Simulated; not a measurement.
# Np8, revPBE with spin-orbit coupling: a self-consistent calculation at fixed positions

Program: an electronic-structure code (development build), plane waves with its own PAW datasets. The cell matches entry 9008585 of the Crystallography Open Database, at 1.000 times its volume per atom.

## Input

Lengths are in Å, energies in eV and positions fractional. Keys for the starting density, mixing and convergence are left out.

```yaml
crystal:
  lattice:
    - [4.723, 0.0, 0.0]
    - [0.0, 4.887, 0.0]
    - [0.0, 0.0, 6.663]
  atoms:
    - { symbol: Np, position: [0.25, 0.208, 0.036] }
    - { symbol: Np, position: [0.25, 0.292, 0.536] }
    - { symbol: Np, position: [0.75, 0.792, 0.964] }
    - { symbol: Np, position: [0.75, 0.708, 0.464] }
    - { symbol: Np, position: [0.25, 0.842, 0.319] }
    - { symbol: Np, position: [0.25, 0.658, 0.819] }
    - { symbol: Np, position: [0.75, 0.158, 0.681] }
    - { symbol: Np, position: [0.75, 0.342, 0.181] }
kpoints:
  mp_grid: { grid: [4, 4, 3], shift: [0.0, 0.5, 0.5] }
magnetization:
  noncollinear: true
  spin_orbit: true
scf:
  occupations: { method: fermi_dirac }
hamiltonian:
  pseudopotentials: { kind: paw_fr }
  xc: revpbe
basis:
  ecutwfc: 420
```

## Result

- Free energy: -117357.6825 eV per cell, -14669.7103 eV per atom (its zero depends on the PAW datasets)
- Energy extrapolated to zero smearing: -117357.3166 eV per cell
- Valence electrons: 120
- k-points at the start of the run: 12
- Spin: spinor wavefunctions, with every site's spin moment under 0.01 μB

Electrons near each atom are the smooth valence density's integral over a sphere (radii in Å: Np 1.40). The spheres may overlap, only waves up to 11 Å⁻¹ are summed, and the values aren't ionic charges.

| Atom | Electrons |
|---|---|
| Np 1 | 13.03 |
| Np 2 | 13.03 |
| Np 3 | 13.03 |
| Np 4 | 13.03 |
| Np 5 | 12.97 |
| Np 6 | 12.97 |
| Np 7 | 12.97 |
| Np 8 | 12.97 |

Long-wave Fourier components of the smooth valence density, as the integral over the cell of the density times exp(-iG·r), in electrons:

| h k l | d, Å | Re | Im |
|---|---|---|---|
| 0 1 1 | 3.941 | 0.93 | 0.00 |
| 0 1 -1 | 3.941 | 0.93 | 0.00 |
| 1 1 0 | 3.396 | -4.05 | 0.00 |
| 1 -1 0 | 3.396 | 4.05 | 0.00 |
| 0 0 2 | 3.332 | 7.66 | 0.00 |
| 1 1 1 | 3.026 | -14.9 | 0.00 |
| 1 1 -1 | 3.026 | 14.9 | 0.00 |
| 1 -1 1 | 3.026 | -14.9 | 0.00 |
| 1 -1 -1 | 3.026 | 14.9 | 0.00 |
| 0 1 2 | 2.753 | -24.4 | 0.00 |
| 0 1 -2 | 2.753 | 24.4 | 0.00 |
| 1 0 2 | 2.722 | 7.06 | 0.00 |
| 1 0 -2 | 2.722 | -7.06 | 0.00 |
| 0 2 0 | 2.443 | -22.6 | 0.00 |

This state isn't known to be the ground state. An open f shell has many self-consistent states, and a run often ends in a higher one.
